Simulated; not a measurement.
# CrF6Zn, r2SCAN: a self-consistent calculation at fixed positions

Program: an electronic-structure code (development build), plane waves with its own PAW datasets. The cell is a known structure type with other elements put in, at an estimated volume. It was generated, and needn't be a real material.

## Input

Lengths are in Å, energies in eV and positions fractional. Keys for the starting density, mixing and convergence are left out.

```yaml
crystal:
  lattice:
    - [5.0667, 0.0, 0.0]
    - [-2.53335, 4.387895, 0.0]
    - [0.0, -2.92526, 4.360089]
  atoms:
    - { symbol: Cr, position: [0.0, 0.0, 0.0] }
    - { symbol: F, position: [0.245, 0.9, 0.76] }
    - { symbol: F, position: [0.86, 0.105, 0.76] }
    - { symbol: F, position: [0.655, 0.515, 0.76] }
    - { symbol: F, position: [0.755, 0.1, 0.24] }
    - { symbol: F, position: [0.14, 0.895, 0.24] }
    - { symbol: F, position: [0.345, 0.485, 0.24] }
    - { symbol: Zn, position: [0.5, 0.0, 0.5] }
kpoints:
  mp_grid: { grid: [4, 5, 4], shift: [0.5, 0.0, 0.5] }
magnetization:
  spin_polarized: false
scf:
  occupations: { method: fermi_dirac }
  lower_state_search: "off"
hamiltonian:
  pseudopotentials: { kind: paw }
  xc: r2scan
basis:
  ecutwfc: 500
```

## Result

- Free energy: -11569.4667 eV per cell, -1446.1833 eV per atom (its zero depends on the PAW datasets)
- Energy extrapolated to zero smearing: -11569.2835 eV per cell
- Valence electrons: 68
- k-points at the start of the run: 40
- Spin: not polarised

Electrons near each atom are the smooth valence density's integral over a sphere (radii in Å: Cr 1.40, F 0.96, Zn 1.40). The spheres may overlap, only waves up to 11 Å⁻¹ are summed, and the values aren't ionic charges.

| Atom | Electrons |
|---|---|
| Cr 1 | 14.90 |
| F 2 | 6.76 |
| F 3 | 6.76 |
| F 4 | 6.76 |
| F 5 | 6.76 |
| F 6 | 6.76 |
| F 7 | 6.76 |
| Zn 8 | 12.00 |

Long-wave Fourier components of the smooth valence density, as its integral over the cell times exp(-iG·r), in electrons:

| h k l | d, Å | Re | Im |
|---|---|---|---|
| 0 0 1 | 4.360 | 3.60 | 0.00 |
| 0 1 -1 | 4.160 | 2.50 | 0.00 |
| 1 0 0 | 4.160 | 2.50 | 0.00 |
| 1 -1 0 | 4.160 | 2.50 | 0.00 |
| 0 1 0 | 3.644 | 26.3 | 0.00 |
| 1 0 -1 | 3.644 | 26.3 | 0.00 |
| 1 -1 1 | 3.644 | 26.3 | 0.00 |
| 1 0 1 | 2.622 | 10.1 | 0.00 |
| 1 -1 -1 | 2.622 | 10.1 | 0.00 |
| 0 1 -2 | 2.622 | 10.1 | 0.00 |
| 1 1 -1 | 2.533 | 2.78 | 0.00 |
| 1 -2 1 | 2.533 | 2.78 | 0.00 |
| 2 -1 0 | 2.533 | 2.78 | 0.00 |
| 0 1 1 | 2.247 | -0.06 | 0.00 |

This state isn't known to be the ground state.
